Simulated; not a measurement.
# CaO, a composed functional: a self-consistent calculation at fixed positions

Program: an electronic-structure code (development build), plane waves with its own PAW datasets. The cell matches entry 9006720 of the Crystallography Open Database, at 1.038 times its volume per atom.

## Input

Lengths are in Å, energies in eV and positions fractional. Keys for the starting density, mixing and convergence are left out.

```yaml
crystal:
  lattice:
    - [0.0, 2.48134497, 2.48134497]
    - [2.48134497, 0.0, 2.48134497]
    - [2.48134497, 2.48134497, 0.0]
  atoms:
    - { symbol: Ca, position: [0.0, 0.0, 0.0] }
    - { symbol: O, position: [0.5, 0.5, 0.5] }
kpoints:
  mp_grid: { grid: [6, 6, 6], shift: [0.0, 0.0, 0.0] }
magnetization:
  spin_polarized: false
scf:
  occupations: { method: fermi_dirac, width: 0.0128 }
  lower_state_search: "off"
hamiltonian:
  pseudopotentials: { kind: paw }
  xc:
    exchange: { pbe: { weight: 1.0, kappa: 1.231, mu: 0.2503 } }
    correlation: pbe
basis:
  ecutwfc: 420
```

## Result

- Free energy: -2403.1642 eV per cell, -1201.5821 eV per atom (its zero depends on the PAW datasets)
- Energy extrapolated to zero smearing: -2403.1642 eV per cell
- Valence electrons: 16
- k-points at the start of the run: 16
- Spin: not polarised

Electrons near each atom are the smooth valence density's integral over a sphere (radii in Å: Ca 1.40, O 0.95). The spheres may overlap, only waves up to 11 Å⁻¹ are summed, and the values aren't ionic charges.

| Atom | Electrons |
|---|---|
| Ca 1 | 8.53 |
| O 2 | 5.64 |

Long-wave Fourier components of the smooth valence density, as its integral over the cell times exp(-iG·r), in electrons:

| h k l | d, Å | Re | Im |
|---|---|---|---|
| 0 0 1 | 2.865 | 0.99 | 0.00 |
| 0 1 0 | 2.865 | 0.99 | 0.00 |
| 1 0 0 | 2.865 | 0.99 | 0.00 |
| 1 1 1 | 2.865 | 0.99 | 0.00 |
| 0 1 1 | 2.481 | 8.71 | 0.00 |
| 1 0 1 | 2.481 | 8.71 | 0.00 |
| 1 1 0 | 2.481 | 8.71 | 0.00 |
| 0 1 -1 | 1.755 | 5.26 | 0.00 |
| 1 0 -1 | 1.755 | 5.26 | 0.00 |
| 1 1 2 | 1.755 | 5.26 | 0.00 |
| 1 2 1 | 1.755 | 5.26 | 0.00 |
| 1 -1 0 | 1.755 | 5.26 | 0.00 |
| 2 1 1 | 1.755 | 5.26 | 0.00 |
| 0 2 1 | 1.496 | 0.28 | 0.00 |

This state isn't known to be the ground state.
